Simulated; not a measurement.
# Ga2N3Ce3Ni2, PBE: a self-consistent calculation at fixed positions

Program: an electronic-structure code (development build), plane waves with its own PAW datasets. The cell is a known structure type with other elements put in, at an estimated volume. It was generated, and needn't be a real material.

## Input

Lengths are in Å, energies in eV and positions fractional. Keys for the starting density, mixing and convergence are left out.

```yaml
crystal:
  lattice:
    - [0.0, 3.780836, 0.0]
    - [3.780836, 0.0, 0.0]
    - [1.890418, 1.890418, -10.705348]
  atoms:
    - { symbol: Ga, position: [0.19767, 0.19767, 0.60466] }
    - { symbol: Ga, position: [0.80233, 0.80233, 0.39534] }
    - { symbol: "N", position: [0.11431, 0.11431, 0.77138] }
    - { symbol: "N", position: [0.88569, 0.88569, 0.22862] }
    - { symbol: Ce, position: [0.37306, 0.37306, 0.25388] }
    - { symbol: Ce, position: [0.62694, 0.62694, 0.74612] }
    - { symbol: "N", position: [0.5, 0.5, 0.0] }
    - { symbol: Ce, position: [0.0, 0.0, 0.0] }
    - { symbol: Ni, position: [0.25, 0.75, 0.5] }
    - { symbol: Ni, position: [0.75, 0.25, 0.5] }
kpoints:
  mp_grid: { grid: [5, 5, 2], shift: [0.5, 0.5, 0.0] }
magnetization:
  spin_polarized: false
scf:
  occupations: { method: fermi_dirac }
  lower_state_search: "off"
hamiltonian:
  pseudopotentials: { kind: paw }
  xc: pbe
basis:
  ecutwfc: 420
```

## Result

- Free energy: -40131.4439 eV per cell, -4013.1444 eV per atom (its zero depends on the PAW datasets)
- Energy extrapolated to zero smearing: -40131.1764 eV per cell
- Valence electrons: 113
- k-points at the start of the run: 18
- Spin: not polarised

Electrons near each atom are the smooth valence density's integral over a sphere (radii in Å: Ga 1.40, N 1.02, Ce 1.40, Ni 1.38). The spheres may overlap, only waves up to 11 Å⁻¹ are summed, and the values aren't ionic charges.

| Atom | Electrons |
|---|---|
| Ga 1 | 13.44 |
| Ga 2 | 13.44 |
| N 3 | 4.89 |
| N 4 | 4.89 |
| Ce 5 | 9.36 |
| Ce 6 | 9.36 |
| N 7 | 4.64 |
| Ce 8 | 9.26 |
| Ni 9 | 18.32 |
| Ni 10 | 18.32 |

Long-wave Fourier components of the smooth valence density, as its integral over the cell times exp(-iG·r), in electrons:

| h k l | d, Å | Re | Im |
|---|---|---|---|
| 0 0 1 | 10.705 | -38.4 | 0.00 |
| 0 0 2 | 5.353 | 25.9 | 0.00 |
| 0 1 0 | 3.723 | 6.03 | 0.00 |
| 0 1 1 | 3.723 | 6.03 | 0.00 |
| 1 0 0 | 3.723 | 6.03 | 0.00 |
| 1 0 1 | 3.723 | 6.03 | 0.00 |
| 0 0 3 | 3.568 | -14.0 | 0.00 |
| 0 1 2 | 3.341 | -10.5 | 0.00 |
| 0 1 -1 | 3.341 | -10.5 | 0.00 |
| 1 0 2 | 3.341 | -10.5 | 0.00 |
| 1 0 -1 | 3.341 | -10.5 | 0.00 |
| 0 1 3 | 2.834 | 17.8 | 0.00 |
| 0 1 -2 | 2.834 | 17.8 | 0.00 |
| 1 0 3 | 2.834 | 17.8 | 0.00 |

This state isn't known to be the ground state.
